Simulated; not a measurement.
# Na2Ge2Al2, r2SCAN: a self-consistent calculation at fixed positions

Program: an electronic-structure code (development build), plane waves with its own PAW datasets. The cell is strained, with displaced atoms. It was generated, and needn't be a real material.

## Input

Lengths are in Å, energies in eV and positions fractional. Keys for the starting density, mixing and convergence are left out.

```yaml
crystal:
  lattice:
    - [4.313131, 0.072621, 0.017888]
    - [0.072621, 4.240906, 0.002002]
    - [0.031905, 0.003571, 7.56558]
  atoms:
    - { symbol: Na, position: [0.270133, 0.359232, 0.655876] }
    - { symbol: Na, position: [0.751764, 0.788546, 0.353187] }
    - { symbol: Ge, position: [0.351813, 0.229116, 0.198932] }
    - { symbol: Ge, position: [0.732366, 0.758413, 0.79276] }
    - { symbol: Al, position: [0.713309, 0.258122, 0.995649] }
    - { symbol: Al, position: [0.26484, 0.769203, 0.978104] }
kpoints:
  mp_grid: { grid: [4, 4, 3], shift: [0.0, 0.5, 0.5] }
magnetization:
  spin_polarized: false
scf:
  occupations: { method: fermi_dirac, width: 0.0237 }
  lower_state_search: "off"
hamiltonian:
  pseudopotentials: { kind: paw }
  xc: r2scan
basis:
  ecutwfc: 500
```

## Result

- Free energy: -12664.2127 eV per cell, -2110.7021 eV per atom (its zero depends on the PAW datasets)
- Energy extrapolated to zero smearing: -12664.2127 eV per cell
- Valence electrons: 52
- k-points at the start of the run: 24
- Spin: not polarised

Electrons near each atom are the smooth valence density's integral over a sphere (radii in Å: Na 1.40, Ge 1.40, Al 1.40). The spheres may overlap, only waves up to 11 Å⁻¹ are summed, and the values aren't ionic charges.

| Atom | Electrons |
|---|---|
| Na 1 | 8.23 |
| Na 2 | 8.23 |
| Ge 3 | 13.13 |
| Ge 4 | 13.11 |
| Al 5 | 2.26 |
| Al 6 | 2.07 |

Long-wave Fourier components of the smooth valence density, as the integral over the cell of the density times exp(-iG·r), in electrons:

| h k l | d, Å | Re | Im |
|---|---|---|---|
| 0 0 1 | 7.565 | 2.52 | 0.83 |
| 1 0 0 | 4.311 | -9.53 | 2.25 |
| 0 1 0 | 4.239 | -0.73 | 1.54 |
| 0 0 2 | 3.783 | -21.0 | -0.40 |
| 1 0 1 | 3.759 | -9.46 | 3.95 |
| 1 0 -1 | 3.732 | 4.81 | -4.50 |
| 0 1 1 | 3.699 | -8.55 | -7.61 |
| 0 1 -1 | 3.697 | 12.9 | 4.30 |
| 1 1 0 | 3.075 | -28.6 | 10.8 |
| 1 -1 0 | 2.973 | 27.6 | -0.29 |
| 1 1 1 | 2.855 | 4.25 | -2.20 |
| 1 0 2 | 2.855 | -15.9 | 2.37 |
| 1 1 -1 | 2.842 | -0.38 | -2.39 |
| 1 0 -2 | 2.832 | 26.8 | -4.98 |

This state isn't known to be the ground state.
